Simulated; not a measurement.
# Ni2TbP2, r2SCAN: a self-consistent calculation at fixed positions

Program: an electronic-structure code (development build), plane waves with its own PAW datasets. The cell is a known structure type with other elements put in, at an estimated volume. It was generated, and needn't be a real material.

## Input

Lengths are in Å, energies in eV and positions fractional. Keys for the starting density, mixing and convergence are left out.

```yaml
crystal:
  lattice:
    - [0.0, 3.949675, 0.0]
    - [3.949675, 0.0, 0.0]
    - [1.974837, 1.974837, -4.7383]
  atoms:
    - { symbol: Ni, position: [0.75, 0.25, 0.5] }
    - { symbol: Ni, position: [0.25, 0.75, 0.5] }
    - { symbol: Tb, position: [0.0, 0.0, 0.0] }
    - { symbol: P, position: [0.375, 0.375, 0.25] }
    - { symbol: P, position: [0.625, 0.625, 0.75] }
kpoints:
  mp_grid: { grid: [5, 5, 4], shift: [0.0, 0.0, 0.0] }
magnetization:
  spin_polarized: false
scf:
  occupations: { method: fermi_dirac }
hamiltonian:
  pseudopotentials: { kind: paw }
  xc: r2scan
basis:
  ecutwfc: 500
```

## Result

- Free energy: -23165.5755 eV per cell, -4633.1151 eV per atom (its zero depends on the PAW datasets)
- Energy extrapolated to zero smearing: -23165.5044 eV per cell
- Valence electrons: 65
- k-points at the start of the run: 51 (the crystal's symmetry wasn't imposed)
- Spin: not polarised

Electrons near each atom are the smooth valence density's integral over a sphere (radii in Å: Ni 1.38, Tb 1.40, P 1.39). The spheres may overlap, only waves up to 11 Å⁻¹ are summed, and the values aren't ionic charges.

| Atom | Electrons |
|---|---|
| Ni 1 | 18.05 |
| Ni 2 | 18.05 |
| Tb 3 | 16.86 |
| P 4 | 4.92 |
| P 5 | 4.92 |

Long-wave Fourier components of the smooth valence density, as its integral over the cell times exp(-iG·r), in electrons:

| h k l | d, Å | Re | Im |
|---|---|---|---|
| 0 0 1 | 4.738 | -16.8 | 0.00 |
| 0 1 0 | 3.646 | 9.71 | 0.00 |
| 1 0 0 | 3.646 | 9.71 | 0.00 |
| 0 1 1 | 3.646 | 9.71 | 0.00 |
| 1 0 1 | 3.646 | 9.71 | 0.00 |
| 1 -1 0 | 2.793 | -12.5 | 0.00 |
| 1 1 1 | 2.793 | -12.5 | 0.00 |
| 0 1 -1 | 2.467 | 11.2 | 0.00 |
| 1 0 -1 | 2.467 | 11.2 | 0.00 |
| 0 1 2 | 2.467 | 11.2 | 0.00 |
| 1 0 2 | 2.467 | 11.2 | 0.00 |
| 1 1 0 | 2.406 | 33.6 | 0.00 |
| 1 -1 1 | 2.406 | 33.6 | 0.00 |
| 1 -1 -1 | 2.406 | 33.6 | 0.00 |

This state isn't known to be the ground state.
